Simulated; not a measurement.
# Ni4Si4Yb2, r2SCAN: a self-consistent calculation at fixed positions

Program: an electronic-structure code (development build), plane waves with its own PAW datasets. The cell is strained, with displaced atoms. It was generated, and needn't be a real material.

## Input

Lengths are in Å, energies in eV and positions fractional. Keys for the starting density, mixing and convergence are left out.

```yaml
crystal:
  lattice:
    - [-1.974813, 5.933084, 4.742154]
    - [4.020034, 0.004642, 0.023156]
    - [1.984097, 2.02309, -4.79418]
  atoms:
    - { symbol: Ni, position: [0.408629, 0.266929, 0.866801] }
    - { symbol: Ni, position: [0.866782, 0.250557, 0.346896] }
    - { symbol: Ni, position: [0.130266, 0.724085, 0.640585] }
    - { symbol: Ni, position: [0.633889, 0.741485, 0.100732] }
    - { symbol: Si, position: [0.175523, 0.4348, 0.407298] }
    - { symbol: Si, position: [0.686637, 0.367041, 0.960167] }
    - { symbol: Si, position: [0.332083, 0.644157, 0.078494] }
    - { symbol: Si, position: [0.812557, 0.616634, 0.52872] }
    - { symbol: Yb, position: [0.970269, 0.000946, 0.987537] }
    - { symbol: Yb, position: [0.524339, 0.031577, 0.549645] }
kpoints:
  mp_grid: { grid: [3, 5, 4], shift: [0.0, 0.5, 0.5] }
magnetization:
  spin_polarized: false
scf:
  occupations: { method: cold, width: 0.1955 }
  lower_state_search: standard
hamiltonian:
  pseudopotentials: { kind: paw }
  xc: r2scan
basis:
  ecutwfc: 500
```

## Result

- Free energy: -53554.6350 eV per cell, -5355.4635 eV per atom (its zero depends on the PAW datasets)
- Energy extrapolated to zero smearing: -53554.7697 eV per cell
- Valence electrons: 136
- k-points at the start of the run: 30
- Spin: not polarised

Electrons near each atom are the smooth valence density's integral over a sphere (radii in Å: Ni 1.38, Si 1.40, Yb 1.40). The spheres may overlap, only waves up to 11 Å⁻¹ are summed, and the values aren't ionic charges.

| Atom | Electrons |
|---|---|
| Ni 1 | 18.02 |
| Ni 2 | 18.19 |
| Ni 3 | 17.83 |
| Ni 4 | 18.29 |
| Si 5 | 3.65 |
| Si 6 | 4.43 |
| Si 7 | 3.58 |
| Si 8 | 3.71 |
| Yb 9 | 22.08 |
| Yb 10 | 22.12 |

Long-wave Fourier components of the smooth valence density, as its integral over the cell times exp(-iG·r), in electrons:

| h k l | d, Å | Re | Im |
|---|---|---|---|
| 1 0 0 | 7.314 | -2.90 | 11.5 |
| 0 0 1 | 5.014 | 5.38 | 8.04 |
| 1 0 -1 | 4.792 | -23.7 | 13.9 |
| 0 1 0 | 3.723 | 26.3 | -3.36 |
| 1 -1 -1 | 3.692 | 32.4 | 8.01 |
| 1 0 1 | 3.691 | 30.5 | -3.18 |
| 2 0 0 | 3.657 | 32.0 | -0.04 |
| 1 -1 0 | 3.534 | -3.69 | 2.11 |
| 0 1 1 | 3.527 | -0.77 | 9.05 |
| 2 0 -1 | 3.436 | -1.25 | -3.04 |
| 1 1 0 | 3.137 | 3.78 | 13.2 |
| 2 -1 -1 | 3.104 | 1.60 | 6.01 |
| 1 1 1 | 2.831 | -20.9 | -7.85 |
| 2 -1 0 | 2.824 | -17.9 | 12.4 |

This state isn't known to be the ground state.
